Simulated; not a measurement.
# Pd3S3Co3, r2SCAN: a self-consistent calculation at fixed positions

Program: an electronic-structure code (development build), plane waves with its own PAW datasets. The cell is a known structure type with other elements put in, at an estimated volume. It was generated, and needn't be a real material.

## Input

Lengths are in Å, energies in eV and positions fractional. Keys for the starting density, mixing and convergence are left out.

```yaml
crystal:
  lattice:
    - [6.794317, 0.0, 0.0]
    - [-3.397159, 5.884054, 0.0]
    - [0.0, 0.0, 3.66029]
  atoms:
    - { symbol: Pd, position: [0.3333, 0.6667, 0.5] }
    - { symbol: Pd, position: [0.6667, 0.3333, 0.5] }
    - { symbol: S, position: [0.41365, 0.0, 0.0] }
    - { symbol: S, position: [0.58635, 0.58635, 0.0] }
    - { symbol: S, position: [0.0, 0.41365, 0.0] }
    - { symbol: Pd, position: [0.0, 0.0, 0.0] }
    - { symbol: Co, position: [0.7574, 0.0, 0.5] }
    - { symbol: Co, position: [0.2426, 0.2426, 0.5] }
    - { symbol: Co, position: [0.0, 0.7574, 0.5] }
kpoints:
  mp_grid: { grid: [3, 3, 5], shift: [0.0, 0.0, 0.5] }
magnetization:
  spin_polarized: false
scf:
  occupations: { method: fermi_dirac }
  lower_state_search: "off"
hamiltonian:
  pseudopotentials: { kind: paw }
  xc: r2scan
basis:
  ecutwfc: 500
```

## Result

- Free energy: -39062.2619 eV per cell, -4340.2513 eV per atom (its zero depends on the PAW datasets)
- Energy extrapolated to zero smearing: -39061.9517 eV per cell
- Valence electrons: 123
- k-points at the start of the run: 12
- Spin: not polarised

Electrons near each atom are the smooth valence density's integral over a sphere (radii in Å: Pd 1.40, S 1.32, Co 1.39). The spheres may overlap, only waves up to 11 Å⁻¹ are summed, and the values aren't ionic charges.

| Atom | Electrons |
|---|---|
| Pd 1 | 17.18 |
| Pd 2 | 17.18 |
| S 3 | 5.10 |
| S 4 | 5.10 |
| S 5 | 5.10 |
| Pd 6 | 17.49 |
| Co 7 | 16.33 |
| Co 8 | 16.33 |
| Co 9 | 16.33 |

Long-wave Fourier components of the smooth valence density, as its integral over the cell times exp(-iG·r), in electrons:

| h k l | d, Å | Re | Im |
|---|---|---|---|
| 0 1 0 | 5.884 | 13.6 | 0.00 |
| 1 0 0 | 5.884 | 13.6 | 0.00 |
| 1 -1 0 | 5.884 | 13.6 | 0.00 |
| 0 0 1 | 3.660 | -44.2 | 0.00 |
| 1 1 0 | 3.397 | 22.3 | 19.4 |
| 1 -2 0 | 3.397 | 22.3 | 19.4 |
| 2 -1 0 | 3.397 | 22.3 | -19.4 |
| 0 1 1 | 3.108 | 7.92 | 0.00 |
| 0 1 -1 | 3.108 | 7.92 | 0.00 |
| 1 0 1 | 3.108 | 7.92 | 0.00 |
| 1 0 -1 | 3.108 | 7.92 | 0.00 |
| 1 -1 1 | 3.108 | 7.93 | 0.00 |
| 1 -1 -1 | 3.108 | 7.93 | 0.00 |
| 0 2 0 | 2.942 | -7.56 | 0.00 |

This state isn't known to be the ground state.
